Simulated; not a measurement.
# Ta2Rh2, a composed functional: a self-consistent calculation at fixed positions

Program: an electronic-structure code (development build), plane waves with its own PAW datasets. The cell is a known structure type with other elements put in, at an estimated volume. It was generated, and needn't be a real material.

## Input

Lengths are in Å, energies in eV and positions fractional. Keys for the starting density, mixing and convergence are left out.

```yaml
crystal:
  lattice:
    - [4.560706, 0.0, 0.0]
    - [0.0, 2.844627, 0.0]
    - [0.0, 0.0, 4.862057]
  atoms:
    - { symbol: Ta, position: [0.25, 0.0, 0.182] }
    - { symbol: Ta, position: [0.75, 0.0, 0.818] }
    - { symbol: Rh, position: [0.25, 0.5, 0.672] }
    - { symbol: Rh, position: [0.75, 0.5, 0.328] }
kpoints:
  mp_grid: { grid: [4, 6, 4], shift: [0.0, 0.0, 0.0] }
magnetization:
  spin_polarized: false
scf:
  occupations: { method: fermi_dirac }
  lower_state_search: "off"
hamiltonian:
  pseudopotentials: { kind: paw }
  xc: { exchange: r2scan, correlation: pbe }
basis:
  ecutwfc: 500
```

## Result

- Free energy: -32715.3554 eV per cell, -8178.8389 eV per atom (its zero depends on the PAW datasets)
- Energy extrapolated to zero smearing: -32715.2764 eV per cell
- Valence electrons: 60
- k-points at the start of the run: 36
- Spin: not polarised

Electrons near each atom are the smooth valence density's integral over a sphere (radii in Å: Ta 1.40, Rh 1.40). The spheres may overlap, only waves up to 11 Å⁻¹ are summed, and the values aren't ionic charges.

| Atom | Electrons |
|---|---|
| Ta 1 | 11.29 |
| Ta 2 | 11.29 |
| Rh 3 | 16.53 |
| Rh 4 | 16.53 |

Long-wave Fourier components of the smooth valence density, as the integral over the cell of the density times exp(-iG·r), in electrons:

| h k l | d, Å | Re | Im |
|---|---|---|---|
| 0 0 1 | 4.862 | -5.16 | 0.00 |
| 1 0 1 | 3.326 | 7.14 | 0.00 |
| 1 0 -1 | 3.326 | -7.14 | 0.00 |
| 0 1 0 | 2.845 | -8.34 | 0.00 |
| 0 1 1 | 2.455 | 12.3 | 0.00 |
| 0 1 -1 | 2.455 | 12.3 | 0.00 |
| 0 0 2 | 2.431 | -16.2 | 0.00 |
| 2 0 0 | 2.280 | -24.7 | 0.00 |
| 1 1 1 | 2.162 | -20.3 | 0.00 |
| 1 1 -1 | 2.162 | 20.3 | 0.00 |
| 1 -1 1 | 2.162 | -20.3 | 0.00 |
| 1 -1 -1 | 2.162 | 20.3 | 0.00 |
| 1 0 2 | 2.145 | -18.1 | 0.00 |
| 1 0 -2 | 2.145 | 18.1 | 0.00 |

This state isn't known to be the ground state.
